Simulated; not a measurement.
# PbBr6Li8, r2SCAN: a self-consistent calculation at fixed positions

Program: an electronic-structure code (development build), plane waves with its own PAW datasets. The cell is a known structure type with other elements put in, at an estimated volume. It was generated, and needn't be a real material.

## Input

Lengths are in Å, energies in eV and positions fractional. Keys for the starting density, mixing and convergence are left out.

```yaml
crystal:
  lattice:
    - [6.724238, 0.0, 0.0]
    - [-3.362119, 5.823362, 0.0]
    - [0.0, -3.882238, 6.320274]
  atoms:
    - { symbol: Pb, position: [0.0, 0.0, 0.0] }
    - { symbol: Br, position: [0.3975, 0.154, 0.2505] }
    - { symbol: Br, position: [0.0965, 0.494, 0.2505] }
    - { symbol: Br, position: [0.7565, 0.853, 0.2505] }
    - { symbol: Br, position: [0.6025, 0.846, 0.7495] }
    - { symbol: Br, position: [0.9035, 0.506, 0.7495] }
    - { symbol: Br, position: [0.2435, 0.147, 0.7495] }
    - { symbol: Li, position: [0.3506, 0.7012, 0.0518] }
    - { symbol: Li, position: [0.6494, 0.2988, 0.9482] }
    - { symbol: Li, position: [0.4929, 0.5958, 0.3597] }
    - { symbol: Li, position: [0.7639, 0.2568, 0.3597] }
    - { symbol: Li, position: [0.1029, 0.8668, 0.3597] }
    - { symbol: Li, position: [0.5071, 0.4042, 0.6403] }
    - { symbol: Li, position: [0.2361, 0.7432, 0.6403] }
    - { symbol: Li, position: [0.8971, 0.1332, 0.6403] }
kpoints:
  mp_grid: { grid: [3, 4, 3], shift: [0.0, 0.5, 0.5] }
magnetization:
  spin_polarized: false
scf:
  occupations: { method: fermi_dirac }
  lower_state_search: "off"
hamiltonian:
  pseudopotentials: { kind: paw }
  xc: r2scan
basis:
  ecutwfc: 500
```

## Result

- Free energy: -30325.1679 eV per cell, -2021.6779 eV per atom (its zero depends on the PAW datasets)
- Energy extrapolated to zero smearing: -30325.0652 eV per cell
- Valence electrons: 80
- k-points at the start of the run: 18
- Spin: not polarised

Electrons near each atom are the smooth valence density's integral over a sphere (radii in Å: Pb 1.40, Br 1.40, Li 1.40). The spheres may overlap, only waves up to 11 Å⁻¹ are summed, and the values aren't ionic charges.

| Atom | Electrons |
|---|---|
| Pb 1 | 12.38 |
| Br 2 | 6.33 |
| Br 3 | 6.33 |
| Br 4 | 6.33 |
| Br 5 | 6.33 |
| Br 6 | 6.33 |
| Br 7 | 6.33 |
| Li 8 | 2.68 |
| Li 9 | 2.68 |
| Li 10 | 3.24 |
| Li 11 | 3.24 |
| Li 12 | 3.24 |
| Li 13 | 3.24 |
| Li 14 | 3.24 |
| Li 15 | 3.24 |

Long-wave Fourier components of the smooth valence density, as its integral over the cell times exp(-iG·r), in electrons:

| h k l | d, Å | Re | Im |
|---|---|---|---|
| 0 0 1 | 6.320 | 6.61 | 0.00 |
| 0 1 -1 | 5.567 | 8.61 | 0.00 |
| 1 0 0 | 5.567 | 8.61 | 0.00 |
| 1 -1 0 | 5.567 | 8.61 | 0.00 |
| 0 1 0 | 4.962 | 10.2 | 0.00 |
| 1 0 -1 | 4.962 | 10.2 | 0.00 |
| 1 -1 1 | 4.962 | 10.2 | 0.00 |
| 0 1 -2 | 3.676 | 5.92 | 0.00 |
| 1 0 1 | 3.676 | 5.91 | 0.00 |
| 1 -1 -1 | 3.676 | 5.91 | 0.00 |
| 1 1 -1 | 3.362 | -3.58 | 0.00 |
| 1 -2 1 | 3.362 | -3.58 | 0.00 |
| 2 -1 0 | 3.362 | -3.58 | 0.00 |
| 0 1 1 | 3.178 | 9.20 | 0.00 |

This state isn't known to be the ground state.
